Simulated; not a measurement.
# SnMn3O, a composed functional: a self-consistent calculation at fixed positions

Program: an electronic-structure code (development build), plane waves with its own PAW datasets. The cell is a known structure type with other elements put in, then strained and with its atoms displaced. It was generated, and needn't be a real material.

## Input

Lengths are in Å, energies in eV and positions fractional. Keys for the starting density, mixing and convergence are left out.

```yaml
crystal:
  lattice:
    - [4.025483, 0.062339, -0.039974]
    - [0.062339, 4.117083, -0.014061]
    - [-0.039974, -0.014061, 3.830006]
  atoms:
    - { symbol: Sn, position: [0.006143, 0.013281, 0.99028] }
    - { symbol: Mn, position: [0.994313, 0.51567, 0.513852] }
    - { symbol: Mn, position: [0.496444, 0.015389, 0.496054] }
    - { symbol: Mn, position: [0.498139, 0.497141, 0.002931] }
    - { symbol: O, position: [0.489538, 0.497113, 0.486703] }
kpoints:
  mp_grid: { grid: [3, 3, 3], shift: [0, 0, 0] }
magnetization:
  spin_polarized: false
scf:
  occupations: { method: fermi_dirac, width: 0.0116 }
hamiltonian:
  pseudopotentials: { kind: paw }
  xc:
    exchange: hjs_pbesol
    correlation: pbesol
    exx: { coeff: 0.183, omega: 0.235 }
basis:
  ecutwfc: 420
```

## Result

The hybrid ran on the mesh above. Its free energy and density were then corrected to a 5×5×5 mesh, by adding the change that a PBEsol run showed between the two meshes.

- Free energy: -18146.5399 eV per cell, -3629.3080 eV per atom (its zero depends on the PAW datasets)
- Valence electrons: 65
- k-points at the start of the run: 14
- Spin: not polarised

Electrons near each atom are the smooth valence density's integral over a sphere (radii in Å: Sn 1.40, Mn 1.40, O 0.95). The spheres may overlap, only waves up to 11 Å⁻¹ are summed, and the values aren't ionic charges.

| Atom | Electrons |
|---|---|
| Sn 1 | 12.41 |
| Mn 2 | 14.79 |
| Mn 3 | 14.74 |
| Mn 4 | 15.07 |
| O 5 | 5.83 |

Long-wave Fourier components of the smooth valence density, as its integral over the cell times exp(-iG·r), in electrons:

| h k l | d, Å | Re | Im |
|---|---|---|---|
| 0 1 0 | 4.116 | -6.97 | -1.16 |
| 1 0 0 | 4.024 | -6.94 | -0.69 |
| 0 0 1 | 3.829 | -6.80 | 0.71 |
| 1 1 0 | 2.922 | 1.82 | 1.13 |
| 1 -1 0 | 2.834 | 1.91 | -2.10 |
| 0 1 -1 | 2.813 | 1.74 | -0.64 |
| 1 0 -1 | 2.802 | 1.79 | -2.40 |
| 0 1 1 | 2.794 | 1.56 | -0.86 |
| 1 0 1 | 2.746 | 1.64 | 1.84 |
| 1 1 -1 | 2.345 | 28.7 | -1.39 |
| 1 1 1 | 2.301 | 28.3 | -2.61 |
| 1 -1 -1 | 2.289 | 28.0 | 2.83 |
| 1 -1 1 | 2.268 | 27.8 | 1.58 |
| 0 2 0 | 2.058 | 31.1 | -3.50 |

This state isn't known to be the ground state.
